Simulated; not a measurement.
# Y4Rh4Sb4, r2SCAN: a self-consistent calculation at fixed positions

Program: an electronic-structure code (development build), plane waves with its own PAW datasets. The cell is a known structure type with other elements put in, at an estimated volume. It was generated, and needn't be a real material.

## Input

Lengths are in Å, energies in eV and positions fractional. Keys for the starting density, mixing and convergence are left out.

```yaml
crystal:
  lattice:
    - [7.381178, 0.0, 0.0]
    - [0.0, 4.59644, 0.0]
    - [0.0, 0.0, 7.821015]
  atoms:
    - { symbol: "Y", position: [0.01156, 0.25, 0.69966] }
    - { symbol: "Y", position: [0.48844, 0.75, 0.19966] }
    - { symbol: "Y", position: [0.51156, 0.25, 0.80034] }
    - { symbol: "Y", position: [0.98844, 0.75, 0.30034] }
    - { symbol: Rh, position: [0.30272, 0.25, 0.41656] }
    - { symbol: Rh, position: [0.19728, 0.75, 0.91656] }
    - { symbol: Rh, position: [0.80272, 0.25, 0.08344] }
    - { symbol: Rh, position: [0.69728, 0.75, 0.58344] }
    - { symbol: Sb, position: [0.18919, 0.25, 0.08955] }
    - { symbol: Sb, position: [0.31081, 0.75, 0.58955] }
    - { symbol: Sb, position: [0.68919, 0.25, 0.41045] }
    - { symbol: Sb, position: [0.81081, 0.75, 0.91045] }
kpoints:
  mp_grid: { grid: [3, 4, 3], shift: [0.0, 0.5, 0.0] }
magnetization:
  spin_polarized: false
scf:
  occupations: { method: fermi_dirac }
  lower_state_search: "off"
hamiltonian:
  pseudopotentials: { kind: paw }
  xc: r2scan
basis:
  ecutwfc: 500
```

## Result

- Free energy: -67109.8790 eV per cell, -5592.4899 eV per atom (its zero depends on the PAW datasets)
- Energy extrapolated to zero smearing: -67109.7865 eV per cell
- Valence electrons: 172
- k-points at the start of the run: 8
- Spin: not polarised

Electrons near each atom are the smooth valence density's integral over a sphere (radii in Å: Y 1.40, Rh 1.40, Sb 1.40). The spheres may overlap, only waves up to 11 Å⁻¹ are summed, and the values aren't ionic charges.

| Atom | Electrons |
|---|---|
| Y 1 | 8.79 |
| Y 2 | 8.79 |
| Y 3 | 8.79 |
| Y 4 | 8.79 |
| Rh 5 | 16.35 |
| Rh 6 | 16.35 |
| Rh 7 | 16.35 |
| Rh 8 | 16.35 |
| Sb 9 | 13.30 |
| Sb 10 | 13.30 |
| Sb 11 | 13.30 |
| Sb 12 | 13.30 |

Long-wave Fourier components of the smooth valence density, as its integral over the cell times exp(-iG·r), in electrons:

| h k l | d, Å | Re | Im |
|---|---|---|---|
| 1 0 1 | 5.368 | 21.8 | 0.00 |
| 1 0 -1 | 5.368 | 21.8 | 0.00 |
| 0 1 1 | 3.963 | -23.3 | 0.00 |
| 0 1 -1 | 3.963 | 23.3 | 0.00 |
| 0 0 2 | 3.910 | 22.5 | 0.00 |
| 2 0 0 | 3.691 | -43.9 | 0.00 |
| 1 1 1 | 3.491 | 8.83 | 0.00 |
| 1 1 -1 | 3.491 | 8.83 | 0.00 |
| 1 -1 1 | 3.491 | -8.83 | 0.00 |
| 1 -1 -1 | 3.491 | -8.83 | 0.00 |
| 1 0 2 | 3.455 | 5.12 | 0.00 |
| 1 0 -2 | 3.455 | -5.12 | 0.00 |
| 2 0 1 | 3.338 | 3.35 | 0.00 |
| 2 0 -1 | 3.338 | -3.35 | 0.00 |

This state isn't known to be the ground state.
